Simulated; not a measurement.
# Mo8Al9B7, a composed functional: a self-consistent calculation at fixed positions

Program: an electronic-structure code (development build), plane waves with its own PAW datasets. The cell is a crystal's, with a point defect. It was generated, and needn't be a real material.

## Input

Lengths are in Å, energies in eV and positions fractional. Keys for the starting density, mixing and convergence are left out.

```yaml
crystal:
  lattice:
    - [6.488202, -0.103598, 0.011939]
    - [1.734816, -7.045804, -0.047874]
    - [-0.011531, -0.045124, -6.314645]
  atoms:
    - { symbol: Mo, position: [0.041332, 0.832329, 0.390673] }
    - { symbol: Mo, position: [0.058703, 0.833633, 0.876884] }
    - { symbol: Mo, position: [0.543915, 0.822854, 0.363897] }
    - { symbol: Mo, position: [0.523827, 0.824029, 0.875407] }
    - { symbol: Mo, position: [0.457949, 0.176526, 0.125731] }
    - { symbol: Mo, position: [0.461399, 0.185388, 0.623508] }
    - { symbol: Mo, position: [0.969244, 0.166961, 0.138314] }
    - { symbol: Mo, position: [0.957618, 0.17229, 0.609624] }
    - { symbol: Al, position: [0.155091, 0.380305, 0.36989] }
    - { symbol: Al, position: [0.146954, 0.402085, 0.88104] }
    - { symbol: Al, position: [0.643452, 0.395835, 0.378267] }
    - { symbol: Al, position: [0.6629, 0.380473, 0.876058] }
    - { symbol: Al, position: [0.343175, 0.630291, 0.119173] }
    - { symbol: Al, position: [0.345521, 0.612282, 0.605094] }
    - { symbol: Al, position: [0.852152, 0.597584, 0.127067] }
    - { symbol: Al, position: [0.848602, 0.594644, 0.630444] }
    - { symbol: B, position: [0.206921, 0.07688, 0.372736] }
    - { symbol: B, position: [0.238667, 0.063809, 0.889563] }
    - { symbol: Al, position: [0.729785, 0.07923, 0.40565] }
    - { symbol: B, position: [0.734986, 0.072559, 0.860495] }
    - { symbol: B, position: [0.289637, 0.91818, 0.142213] }
    - { symbol: B, position: [0.284449, 0.919359, 0.6181] }
    - { symbol: B, position: [0.752411, 0.935024, 0.124561] }
    - { symbol: B, position: [0.754452, 0.942, 0.626163] }
kpoints:
  mp_grid: { grid: [3, 3, 3], shift: [0.5, 0.0, 0.0] }
magnetization:
  spin_polarized: false
scf:
  occupations: { method: fermi_dirac }
  lower_state_search: "off"
hamiltonian:
  pseudopotentials: { kind: paw }
  xc: { exchange: { slater: 0.33, pbe: 0.67 }, correlation: pbe }
basis:
  ecutwfc: 420
```

## Result

- Free energy: -45025.0116 eV per cell, -1876.0421 eV per atom (its zero depends on the PAW datasets)
- Energy extrapolated to zero smearing: -45024.9194 eV per cell
- Valence electrons: 160
- k-points at the start of the run: 14
- Spin: not polarised

Electrons near each atom are the smooth valence density's integral over a sphere (radii in Å: Mo 1.40, Al 1.40, B 1.15). The spheres may overlap, only waves up to 11 Å⁻¹ are summed, and the values aren't ionic charges.

| Atom | Electrons |
|---|---|
| Mo 1 | 13.07 |
| Mo 2 | 12.92 |
| Mo 3 | 13.09 |
| Mo 4 | 13.03 |
| Mo 5 | 13.01 |
| Mo 6 | 13.11 |
| Mo 7 | 13.09 |
| Mo 8 | 13.21 |
| Al 9 | 2.57 |
| Al 10 | 2.36 |
| Al 11 | 2.62 |
| Al 12 | 2.46 |
| Al 13 | 2.67 |
| Al 14 | 2.53 |
| Al 15 | 2.35 |
| Al 16 | 2.32 |
| B 17 | 3.37 |
| B 18 | 3.16 |
| Al 19 | 4.72 |
| B 20 | 3.19 |
| B 21 | 3.40 |
| B 22 | 3.20 |
| B 23 | 3.13 |
| B 24 | 3.45 |

Long-wave Fourier components of the smooth valence density, as the integral over the cell of the density times exp(-iG·r), in electrons:

| h k l | d, Å | Re | Im |
|---|---|---|---|
| 0 1 0 | 7.017 | 50.3 | -0.57 |
| 0 0 1 | 6.314 | -2.07 | -1.45 |
| 1 0 0 | 6.275 | -1.05 | -3.11 |
| 1 1 0 | 5.412 | 3.63 | -2.86 |
| 0 1 1 | 4.728 | -0.73 | 0.98 |
| 0 1 -1 | 4.660 | 0.70 | 2.38 |
| 1 0 -1 | 4.467 | -2.85 | -1.47 |
| 1 0 1 | 4.435 | -2.38 | -3.01 |
| 1 -1 0 | 4.179 | -0.33 | -0.25 |
| 1 1 1 | 4.119 | -3.82 | 0.53 |
| 1 1 -1 | 4.099 | 0.87 | -3.54 |
| 0 2 0 | 3.508 | -31.7 | 1.44 |
| 1 -1 -1 | 3.506 | -3.66 | 2.24 |
| 1 -1 1 | 3.463 | -0.43 | -3.15 |

This state isn't known to be the ground state.
